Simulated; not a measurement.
# Ti2Rh2, HSE06: a self-consistent calculation at fixed positions

Program: an electronic-structure code (development build), plane waves with its own PAW datasets. The cell is a known structure type with other elements put in, then strained and with its atoms displaced. It was generated, and needn't be a real material.

## Input

Lengths are in Å, energies in eV and positions fractional. Keys for the starting density, mixing and convergence are left out.

```yaml
crystal:
  lattice:
    - [4.210444, -0.046393, 0.136274]
    - [-0.046393, 4.237649, 0.01939]
    - [0.114341, 0.016269, 3.434084]
  atoms:
    - { symbol: Ti, position: [0.987, 0.514848, 0.511474], spin: 1.0 }
    - { symbol: Ti, position: [0.563168, 0.993213, 0.483582], spin: -1.0 }
    - { symbol: Rh, position: [0.990505, 0.994831, 0.957907], spin: 1.0 }
    - { symbol: Rh, position: [0.522627, 0.534075, 0.038408], spin: -1.0 }
kpoints:
  mp_grid: { grid: [4, 4, 5], shift: [0, 0, 0] }
magnetization:
  spin_polarized: true
scf:
  occupations: { method: fermi_dirac, width: 0.0407 }
hamiltonian:
  pseudopotentials: { kind: paw }
  xc: hse06
basis:
  ecutwfc: 420
```

## Result

- Free energy: -17810.2739 eV per cell, -4452.5685 eV per atom (its zero depends on the PAW datasets)
- Energy extrapolated to zero smearing: -17810.2686 eV per cell
- Valence electrons: 58
- k-points at the start of the run: 42
- Spin: collinear
- Total spin moment of the cell: about 0.5 μB

Electrons near each atom are the smooth valence density's integral over a sphere (radii in Å: Ti 1.40, Rh 1.40). The spheres may overlap, only waves up to 11 Å⁻¹ are summed, and the values aren't ionic charges. The spin moments are the program's own, from other spheres that don't overlap.

| Atom | Electrons | Spin moment, μB |
|---|---|---|
| Ti 1 | 10.99 | 0.26 |
| Ti 2 | 11.08 | 0.18 |
| Rh 3 | 16.51 | -0.07 |
| Rh 4 | 16.49 | -0.01 |

Long-wave Fourier components of the smooth valence density, as its integral over the cell times exp(-iG·r), in electrons:

| h k l | d, Å | Re | Im |
|---|---|---|---|
| 0 1 0 | 4.237 | 0.33 | 4.54 |
| 1 0 0 | 4.203 | 0.79 | 6.96 |
| 0 0 1 | 3.429 | 7.10 | 0.01 |
| 1 -1 0 | 3.018 | 7.93 | 2.93 |
| 1 1 0 | 2.951 | 6.70 | -0.16 |
| 1 0 1 | 2.747 | -0.09 | 4.91 |
| 0 1 1 | 2.679 | 0.53 | 5.05 |
| 0 1 -1 | 2.652 | -0.26 | -2.23 |
| 1 0 -1 | 2.575 | -0.86 | -6.84 |
| 1 -1 1 | 2.311 | 26.6 | -0.31 |
| 1 1 1 | 2.298 | 25.1 | -3.56 |
| 1 -1 -1 | 2.222 | 24.6 | -0.90 |
| 1 1 -1 | 2.180 | 24.8 | -4.15 |
| 0 2 0 | 2.118 | 23.9 | -3.04 |

This state isn't known to be the ground state.
